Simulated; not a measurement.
# Sc2Cu4, PBE0: a self-consistent calculation at fixed positions

Program: an electronic-structure code (development build), plane waves with its own PAW datasets. The cell is a known structure type with other elements put in, then strained and with its atoms displaced. It was generated, and needn't be a real material.

## Input

Lengths are in Å, energies in eV and positions fractional. Keys for the starting density, mixing and convergence are left out.

```yaml
crystal:
  lattice:
    - [-0.049688, 4.602067, 0.090179]
    - [4.073665, -2.344662, -0.17366]
    - [0.145171, -0.089406, -4.6677]
  atoms:
    - { symbol: Sc, position: [0.221787, 0.988628, 0.776452] }
    - { symbol: Sc, position: [0.777354, 0.964662, 0.237832] }
    - { symbol: Cu, position: [0.822339, 0.295885, 0.767173] }
    - { symbol: Cu, position: [0.114706, 0.68178, 0.250556] }
    - { symbol: Cu, position: [0.467613, 0.393877, 0.214121] }
    - { symbol: Cu, position: [0.547724, 0.654472, 0.733534] }
kpoints:
  mp_grid: { grid: [3, 3, 3], shift: [0, 0, 0] }
magnetization:
  spin_polarized: false
scf:
  occupations: { method: fermi_dirac }
hamiltonian:
  pseudopotentials: { kind: paw }
  xc: pbe0
basis:
  ecutwfc: 420
```

## Result

The hybrid ran on the mesh above. Its free energy and density were then corrected to a 5×5×4 mesh, by adding the change that a PBE run showed between the two meshes.

- Free energy: -30769.7807 eV per cell, -5128.2968 eV per atom (its zero depends on the PAW datasets)
- Valence electrons: 98
- k-points at the start of the run: 14
- Spin: not polarised

Electrons near each atom are the smooth valence density's integral over a sphere (radii in Å: Sc 1.40, Cu 1.40). The spheres may overlap, only waves up to 11 Å⁻¹ are summed, and the values aren't ionic charges.

| Atom | Electrons |
|---|---|
| Sc 1 | 9.74 |
| Sc 2 | 9.79 |
| Cu 3 | 18.69 |
| Cu 4 | 18.72 |
| Cu 5 | 18.78 |
| Cu 6 | 18.76 |

Long-wave Fourier components of the smooth valence density, as its integral over the cell times exp(-iG·r), in electrons:

| h k l | d, Å | Re | Im |
|---|---|---|---|
| 0 0 1 | 4.658 | 5.85 | 0.14 |
| 0 1 0 | 4.042 | -18.0 | 4.88 |
| 1 -1 0 | 4.032 | 0.24 | -1.67 |
| 1 0 0 | 3.964 | -9.45 | 5.41 |
| 0 1 1 | 3.152 | 6.96 | 0.38 |
| 1 -1 -1 | 3.150 | 12.5 | 1.47 |
| 1 0 -1 | 3.022 | 16.9 | 4.33 |
| 1 0 1 | 3.016 | -18.5 | -4.76 |
| 0 1 -1 | 2.963 | -7.97 | -9.59 |
| 1 -1 1 | 2.956 | -11.4 | -6.76 |
| 1 -2 0 | 2.345 | -0.02 | -2.02 |
| 0 0 2 | 2.329 | -58.4 | -4.49 |
| 1 1 0 | 2.305 | 25.7 | 1.31 |
| 2 -1 0 | 2.299 | -51.9 | -6.64 |

This state isn't known to be the ground state.
